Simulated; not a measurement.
# SnCoS4Cu2, r2SCAN: a self-consistent calculation at fixed positions

Program: an electronic-structure code (development build), plane waves with its own PAW datasets. The cell is strained, with displaced atoms. It was generated, and needn't be a real material.

## Input

Lengths are in Å, energies in eV and positions fractional. Keys for the starting density, mixing and convergence are left out.

```yaml
crystal:
  lattice:
    - [-0.093741, 5.428156, -0.059032]
    - [5.18306, -0.093741, -0.021495]
    - [2.56615, 2.726227, -5.459123]
  atoms:
    - { symbol: Sn, position: [0.494907, 0.496752, 0.010529] }
    - { symbol: Co, position: [0.004608, 0.998445, 0.994082] }
    - { symbol: S, position: [0.371214, 0.376881, 0.740459] }
    - { symbol: S, position: [0.624023, 0.110931, 0.266865] }
    - { symbol: S, position: [0.893003, 0.892395, 0.735445] }
    - { symbol: S, position: [0.103919, 0.618244, 0.273526] }
    - { symbol: Cu, position: [0.751024, 0.23881, 0.500909] }
    - { symbol: Cu, position: [0.257539, 0.739829, 0.506421] }
kpoints:
  mp_grid: { grid: [4, 4, 4], shift: [0.0, 0.0, 0.5] }
magnetization:
  spin_polarized: false
scf:
  occupations: { method: gaussian, width: 0.0422 }
  lower_state_search: "off"
hamiltonian:
  pseudopotentials: { kind: paw }
  xc: r2scan
basis:
  ecutwfc: 500
```

## Result

- Free energy: -28057.8726 eV per cell, -3507.2341 eV per atom (its zero depends on the PAW datasets)
- Energy extrapolated to zero smearing: -28057.8672 eV per cell
- Valence electrons: 93
- k-points at the start of the run: 32
- Spin: not polarised

Electrons near each atom are the smooth valence density's integral over a sphere (radii in Å: Sn 1.40, Co 1.39, S 1.32, Cu 1.40). The spheres may overlap, only waves up to 11 Å⁻¹ are summed, and the values aren't ionic charges.

| Atom | Electrons |
|---|---|
| Sn 1 | 12.42 |
| Co 2 | 16.62 |
| S 3 | 5.52 |
| S 4 | 5.51 |
| S 5 | 5.50 |
| S 6 | 5.50 |
| Cu 7 | 18.90 |
| Cu 8 | 18.90 |

Long-wave Fourier components of the smooth valence density, as the integral over the cell of the density times exp(-iG·r), in electrons:

| h k l | d, Å | Re | Im |
|---|---|---|---|
| 0 0 1 | 5.418 | -9.85 | 0.67 |
| 1 0 1 | 4.894 | 5.91 | 0.50 |
| 1 0 0 | 4.809 | 4.17 | -0.79 |
| 0 1 1 | 4.690 | 3.85 | 1.06 |
| 0 1 0 | 4.658 | 4.62 | -0.25 |
| 1 -1 0 | 3.815 | -8.29 | 2.68 |
| 1 1 1 | 3.682 | -8.38 | -0.18 |
| 1 -1 1 | 3.132 | 50.8 | 7.27 |
| 1 -1 -1 | 3.106 | 51.0 | -13.5 |
| 1 1 2 | 3.075 | 50.0 | -11.0 |
| 1 0 2 | 3.037 | 2.70 | 1.59 |
| 1 1 0 | 3.016 | 49.8 | 11.8 |
| 1 0 -1 | 2.976 | 3.99 | -1.67 |
| 0 1 2 | 2.975 | 5.31 | 1.85 |

This state isn't known to be the ground state. Spin polarisation was switched off, and a magnetic state may lie much lower.
